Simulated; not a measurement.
# Cr6Cl8, PBE: a self-consistent calculation at fixed positions

Program: an electronic-structure code (development build), plane waves with its own PAW datasets. The cell is a known structure type with other elements put in, then strained and with its atoms displaced. It was generated, and needn't be a real material.

## Input

Lengths are in Å, energies in eV and positions fractional. Keys for the starting density, mixing and convergence are left out.

```yaml
crystal:
  lattice:
    - [3.783998, -0.000141, -0.000344]
    - [-0.000416, 11.131541, -8.7e-05]
    - [-0.28812, -4.1e-05, 6.678651]
  atoms:
    - { symbol: Cr, position: [0.583312, 0.168769, 0.421914] }
    - { symbol: Cr, position: [0.478935, 0.677199, 0.092218] }
    - { symbol: Cr, position: [0.4514, 0.827969, 0.589006] }
    - { symbol: Cr, position: [0.471357, 0.313818, 0.876185] }
    - { symbol: Cl, position: [0.037267, 0.189556, 0.120541] }
    - { symbol: Cl, position: [0.975809, 0.707822, 0.382115] }
    - { symbol: Cl, position: [0.965088, 0.793373, 0.890201] }
    - { symbol: Cl, position: [0.010254, 0.282054, 0.661505] }
    - { symbol: Cr, position: [0.016585, 0.991091, 0.043127] }
    - { symbol: Cr, position: [0.009472, 0.501874, 0.510559] }
    - { symbol: Cl, position: [0.448163, 0.922368, 0.254298] }
    - { symbol: Cl, position: [0.560535, 0.443672, 0.251127] }
    - { symbol: Cl, position: [0.510471, 0.042622, 0.739345] }
    - { symbol: Cl, position: [0.384873, 0.528493, 0.757355] }
kpoints:
  mp_grid: { grid: [5, 2, 3], shift: [0.0, 0.0, 0.5] }
magnetization:
  spin_polarized: false
scf:
  occupations: { method: fermi_dirac }
  lower_state_search: "off"
hamiltonian:
  pseudopotentials: { kind: paw }
  xc: pbe
basis:
  ecutwfc: 420
```

## Result

- Free energy: -28893.2003 eV per cell, -2063.8000 eV per atom (its zero depends on the PAW datasets)
- Energy extrapolated to zero smearing: -28892.4546 eV per cell
- Valence electrons: 140
- k-points at the start of the run: 16
- Spin: not polarised

Electrons near each atom are the smooth valence density's integral over a sphere (radii in Å: Cr 1.40, Cl 1.28). The spheres may overlap, only waves up to 11 Å⁻¹ are summed, and the values aren't ionic charges.

| Atom | Electrons |
|---|---|
| Cr 1 | 12.78 |
| Cr 2 | 12.79 |
| Cr 3 | 12.87 |
| Cr 4 | 13.05 |
| Cl 5 | 6.27 |
| Cl 6 | 6.25 |
| Cl 7 | 6.24 |
| Cl 8 | 6.33 |
| Cr 9 | 13.26 |
| Cr 10 | 13.23 |
| Cl 11 | 6.31 |
| Cl 12 | 6.19 |
| Cl 13 | 6.20 |
| Cl 14 | 6.33 |

Long-wave Fourier components of the smooth valence density, as its integral over the cell times exp(-iG·r), in electrons:

| h k l | d, Å | Re | Im |
|---|---|---|---|
| 0 1 0 | 11.132 | 2.38 | 1.09 |
| 0 0 1 | 6.679 | -1.68 | 0.89 |
| 0 1 -1 | 5.727 | 3.75 | 5.80 |
| 0 1 1 | 5.727 | 15.5 | -3.17 |
| 0 2 0 | 5.566 | -5.98 | 1.83 |
| 0 2 -1 | 4.276 | 13.5 | 4.01 |
| 0 2 1 | 4.276 | -17.0 | -2.82 |
| 1 0 0 | 3.780 | -17.6 | -5.12 |
| 0 3 0 | 3.711 | -4.95 | 2.17 |
| 1 -1 0 | 3.580 | -6.54 | 1.97 |
| 1 1 0 | 3.580 | 5.24 | 2.16 |
| 1 0 -1 | 3.353 | -5.15 | -1.63 |
| 0 0 2 | 3.339 | 16.2 | -5.99 |
| 0 3 -1 | 3.244 | 45.3 | 3.38 |

This state isn't known to be the ground state.
